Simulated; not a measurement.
# SiCe, a composed functional: a self-consistent calculation at fixed positions

Program: an electronic-structure code (development build), plane waves with its own PAW datasets. The cell is a known structure type with other elements put in, at an estimated volume. It was generated, and needn't be a real material.

## Input

Lengths are in Å, energies in eV and positions fractional. Keys for the starting density, mixing and convergence are left out.

```yaml
crystal:
  lattice:
    - [3.827503, 0.0, 0.0]
    - [0.0, 3.827503, 0.0]
    - [0.0, 0.0, 3.827503]
  atoms:
    - { symbol: Si, position: [0.0, 0.0, 0.0] }
    - { symbol: Ce, position: [0.5, 0.5, 0.5] }
kpoints:
  mp_grid: { grid: [3, 3, 3], shift: [0, 0, 0] }
magnetization:
  spin_polarized: false
scf:
  occupations: { method: fermi_dirac }
hamiltonian:
  pseudopotentials: { kind: paw }
  xc:
    exchange: pbe
    correlation: pbe
    exx: { coeff: 0.347, omega: 0.173 }
basis:
  ecutwfc: 420
```

## Result

The hybrid ran on the mesh above. Its free energy and density were then corrected to a 5×5×5 mesh, by adding the change that a PBE run showed between the two meshes.

- Free energy: -7216.4209 eV per cell, -3608.2105 eV per atom (its zero depends on the PAW datasets)
- Valence electrons: 16
- k-points at the start of the run: 4
- Spin: not polarised

Electrons near each atom are the smooth valence density's integral over a sphere (radii in Å: Si 1.40, Ce 1.40). The spheres may overlap, only waves up to 11 Å⁻¹ are summed, and the values aren't ionic charges.

| Atom | Electrons |
|---|---|
| Si 1 | 3.00 |
| Ce 2 | 9.16 |

Long-wave Fourier components of the smooth valence density, as its integral over the cell times exp(-iG·r), in electrons:

| h k l | d, Å | Re | Im |
|---|---|---|---|
| 0 0 1 | 3.828 | -4.40 | 0.00 |
| 0 1 0 | 3.828 | -4.40 | 0.00 |
| 1 0 0 | 3.828 | -4.40 | 0.00 |
| 0 1 1 | 2.707 | 4.34 | 0.00 |
| 0 1 -1 | 2.707 | 4.34 | 0.00 |
| 1 0 1 | 2.707 | 4.34 | 0.00 |
| 1 0 -1 | 2.707 | 4.34 | 0.00 |
| 1 1 0 | 2.707 | 4.34 | 0.00 |
| 1 -1 0 | 2.707 | 4.34 | 0.00 |
| 1 1 1 | 2.210 | -2.18 | 0.00 |
| 1 1 -1 | 2.210 | -2.18 | 0.00 |
| 1 -1 1 | 2.210 | -2.18 | 0.00 |
| 1 -1 -1 | 2.210 | -2.18 | 0.00 |
| 0 0 2 | 1.914 | 1.06 | 0.00 |

A later search on this cell and these settings reached a lower state, so the state above isn't the ground state.
